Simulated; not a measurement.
# Tl3Pt3, PBE: a self-consistent calculation at fixed positions

Program: an electronic-structure code (development build), plane waves with its own PAW datasets. The cell matches entry 1523143 of the Crystallography Open Database, at 1.033 times its volume per atom.

## Input

Lengths are in Å, energies in eV and positions fractional. Keys for the starting density, mixing and convergence are left out.

```yaml
crystal:
  lattice:
    - [2.832855, 4.906646, 0.0]
    - [-2.832855, 4.906646, 0.0]
    - [0.0, 0.0, 4.689247]
  atoms:
    - { symbol: Tl, position: [0.5, 0.5, 0.0] }
    - { symbol: Tl, position: [0.5, 0.0, 0.0] }
    - { symbol: Tl, position: [0.0, 0.5, 0.0] }
    - { symbol: Pt, position: [0.0, 0.0, 0.0] }
    - { symbol: Pt, position: [0.3333, 0.3334, 0.5] }
    - { symbol: Pt, position: [0.6666, 0.6667, 0.5] }
kpoints:
  mp_grid: { grid: [4, 4, 4], shift: [0.0, 0.0, 0.0] }
magnetization:
  spin_polarized: false
scf:
  occupations: { method: gaussian, width: 0.0314 }
  lower_state_search: "off"
hamiltonian:
  pseudopotentials: { kind: paw }
  xc: pbe
basis:
  ecutwfc: 420
```

## Result

- Free energy: -71897.1292 eV per cell, -11982.8549 eV per atom (its zero depends on the PAW datasets)
- Energy extrapolated to zero smearing: -71897.1283 eV per cell
- Valence electrons: 93
- k-points at the start of the run: 21
- Spin: not polarised

Electrons near each atom are the smooth valence density's integral over a sphere (radii in Å: Tl 1.40, Pt 1.40). The spheres may overlap, only waves up to 11 Å⁻¹ are summed, and the values aren't ionic charges.

| Atom | Electrons |
|---|---|
| Tl 1 | 11.54 |
| Tl 2 | 11.53 |
| Tl 3 | 11.53 |
| Pt 4 | 16.88 |
| Pt 5 | 16.85 |
| Pt 6 | 16.85 |

Long-wave Fourier components of the smooth valence density, as its integral over the cell times exp(-iG·r), in electrons:

| h k l | d, Å | Re | Im |
|---|---|---|---|
| 0 1 0 | 4.907 | -9.85 | 0.00 |
| 1 0 0 | 4.907 | -9.85 | 0.00 |
| 1 1 0 | 4.907 | -9.84 | 0.00 |
| 0 0 1 | 4.689 | 14.5 | 0.00 |
| 0 1 1 | 3.390 | 16.3 | 0.00 |
| 0 1 -1 | 3.390 | 16.3 | 0.00 |
| 1 0 1 | 3.390 | 16.3 | 0.00 |
| 1 0 -1 | 3.390 | 16.3 | 0.00 |
| 1 1 1 | 3.390 | 16.3 | 0.00 |
| 1 1 -1 | 3.390 | 16.3 | 0.00 |
| 1 -1 0 | 2.833 | 24.4 | 0.01 |
| 1 2 0 | 2.833 | 24.4 | -0.01 |
| 2 1 0 | 2.833 | 24.4 | 0.01 |
| 0 2 0 | 2.453 | 16.1 | 0.01 |

This state isn't known to be the ground state.
